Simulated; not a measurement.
# Ta2O5, r2SCAN: a self-consistent calculation at fixed positions

Program: an electronic-structure code (development build), plane waves with its own PAW datasets. The cell is strained, with displaced atoms. It was generated, and needn't be a real material.

## Input

Lengths are in Å, energies in eV and positions fractional. Keys for the starting density, mixing and convergence are left out.

```yaml
crystal:
  lattice:
    - [2.63472914, 2.48985175, -0.00421608]
    - [2.52211994, -2.3646351, -0.04481385]
    - [1.85648185, -0.00422896, -5.44556328]
  atoms:
    - { symbol: Ta, position: [0.2034704, 0.22201143, 0.73572482] }
    - { symbol: Ta, position: [0.7842108, 0.77257878, 0.27717292] }
    - { symbol: O, position: [0.3580721, 0.02560124, 0.05912127] }
    - { symbol: O, position: [0.97664829, 0.64968732, 0.93561515] }
    - { symbol: O, position: [0.77140118, 0.42336156, 0.66388234] }
    - { symbol: O, position: [0.58431527, 0.23143949, 0.32017757] }
    - { symbol: O, position: [0.19360848, 0.80851417, 0.51647222] }
kpoints:
  mp_grid: { grid: [5, 5, 4], shift: [0.0, 0.0, 0.0] }
magnetization:
  spin_polarized: false
scf:
  occupations: { method: fermi_dirac }
  lower_state_search: "off"
hamiltonian:
  pseudopotentials: { kind: paw }
  xc: r2scan
basis:
  ecutwfc: 500
```

## Result

- Free energy: -22733.3150 eV per cell, -3247.6164 eV per atom (its zero depends on the PAW datasets)
- Energy extrapolated to zero smearing: -22733.3146 eV per cell
- Valence electrons: 56
- k-points at the start of the run: 51
- Spin: not polarised

Electrons near each atom are the smooth valence density's integral over a sphere (radii in Å: Ta 1.40, O 0.95). The spheres may overlap, only waves up to 11 Å⁻¹ are summed, and the values aren't ionic charges.

| Atom | Electrons |
|---|---|
| Ta 1 | 11.93 |
| Ta 2 | 11.84 |
| O 3 | 5.78 |
| O 4 | 5.83 |
| O 5 | 5.98 |
| O 6 | 6.01 |
| O 7 | 5.87 |

Long-wave Fourier components of the smooth valence density, as its integral over the cell times exp(-iG·r), in electrons:

| h k l | d, Å | Re | Im |
|---|---|---|---|
| 0 0 1 | 5.427 | -2.95 | 0.60 |
| 1 0 0 | 3.523 | 3.64 | -0.23 |
| 0 1 0 | 3.349 | 2.18 | 0.66 |
| 1 0 1 | 3.321 | 11.4 | 5.50 |
| 0 1 1 | 3.218 | 10.6 | -5.41 |
| 0 0 2 | 2.713 | -5.41 | -0.25 |
| 1 0 -1 | 2.689 | -7.38 | -9.12 |
| 0 1 -1 | 2.585 | -5.04 | 6.58 |
| 1 1 1 | 2.557 | -0.97 | 0.73 |
| 1 0 2 | 2.434 | -2.25 | -7.29 |
| 1 1 0 | 2.430 | -7.70 | -0.49 |
| 1 -1 0 | 2.425 | -1.37 | -15.3 |
| 0 1 2 | 2.412 | -0.75 | 7.77 |
| 1 -1 -1 | 2.229 | 0.96 | -0.72 |

This state isn't known to be the ground state.
